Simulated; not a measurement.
# Pb3Sr2Al4, PBE: a self-consistent calculation at fixed positions

Program: an electronic-structure code (development build), plane waves with its own PAW datasets. The cell is a crystal's, with a point defect. It was generated, and needn't be a real material.

## Input

Lengths are in Å, energies in eV and positions fractional. Keys for the starting density, mixing and convergence are left out.

```yaml
crystal:
  lattice:
    - [0.190121, 9.293564, -0.010601]
    - [4.441562, 0.09506, -0.016099]
    - [2.288507, 2.37757, -5.721937]
  atoms:
    - { symbol: Pb, position: [0.700594, 0.398711, 0.244012] }
    - { symbol: Pb, position: [0.256269, 0.564537, 0.802212] }
    - { symbol: Pb, position: [0.823965, 0.612487, 0.776] }
    - { symbol: Sr, position: [0.045626, 0.987137, 0.971553] }
    - { symbol: Sr, position: [0.496258, 0.005095, 0.03325] }
    - { symbol: Al, position: [0.358554, 0.135276, 0.480271] }
    - { symbol: Al, position: [0.86076, 0.131777, 0.597395] }
    - { symbol: Al, position: [0.149156, 0.706333, 0.491371] }
    - { symbol: Al, position: [0.601711, 0.746755, 0.511246] }
kpoints:
  mp_grid: { grid: [2, 4, 3], shift: [0.0, 0.0, 0.5] }
magnetization:
  spin_polarized: false
scf:
  occupations: { method: fermi_dirac }
  lower_state_search: "off"
hamiltonian:
  pseudopotentials: { kind: paw }
  xc: pbe
basis:
  ecutwfc: 420
```

## Result

- Free energy: -44953.3537 eV per cell, -4994.8171 eV per atom (its zero depends on the PAW datasets)
- Energy extrapolated to zero smearing: -44953.2918 eV per cell
- Valence electrons: 74
- k-points at the start of the run: 14
- Spin: not polarised

Electrons near each atom are the smooth valence density's integral over a sphere (radii in Å: Pb 1.40, Sr 1.40, Al 1.40). The spheres may overlap, only waves up to 11 Å⁻¹ are summed, and the values aren't ionic charges.

| Atom | Electrons |
|---|---|
| Pb 1 | 12.29 |
| Pb 2 | 12.38 |
| Pb 3 | 12.52 |
| Sr 4 | 8.16 |
| Sr 5 | 8.06 |
| Al 6 | 2.06 |
| Al 7 | 2.39 |
| Al 8 | 2.05 |
| Al 9 | 2.00 |

Long-wave Fourier components of the smooth valence density, as its integral over the cell times exp(-iG·r), in electrons:

| h k l | d, Å | Re | Im |
|---|---|---|---|
| 1 0 0 | 8.597 | 0.49 | 7.49 |
| 1 0 1 | 5.895 | 11.8 | 8.63 |
| 0 0 1 | 5.711 | 13.7 | 11.4 |
| 2 0 1 | 4.305 | -6.87 | -9.29 |
| 2 0 0 | 4.299 | -13.0 | -0.24 |
| 0 1 1 | 4.147 | -8.89 | -6.21 |
| 0 1 0 | 4.127 | -10.5 | 5.21 |
| 1 0 -1 | 4.096 | -8.69 | -12.6 |
| 1 1 1 | 4.013 | -9.60 | -8.62 |
| 1 -1 0 | 3.880 | -4.80 | -11.2 |
| 1 1 0 | 3.579 | 2.71 | -1.76 |
| 1 -1 -1 | 3.508 | 7.13 | -5.43 |
| 2 1 1 | 3.278 | 29.3 | -2.06 |
| 2 -1 0 | 3.144 | 29.5 | -1.08 |

This state isn't known to be the ground state.
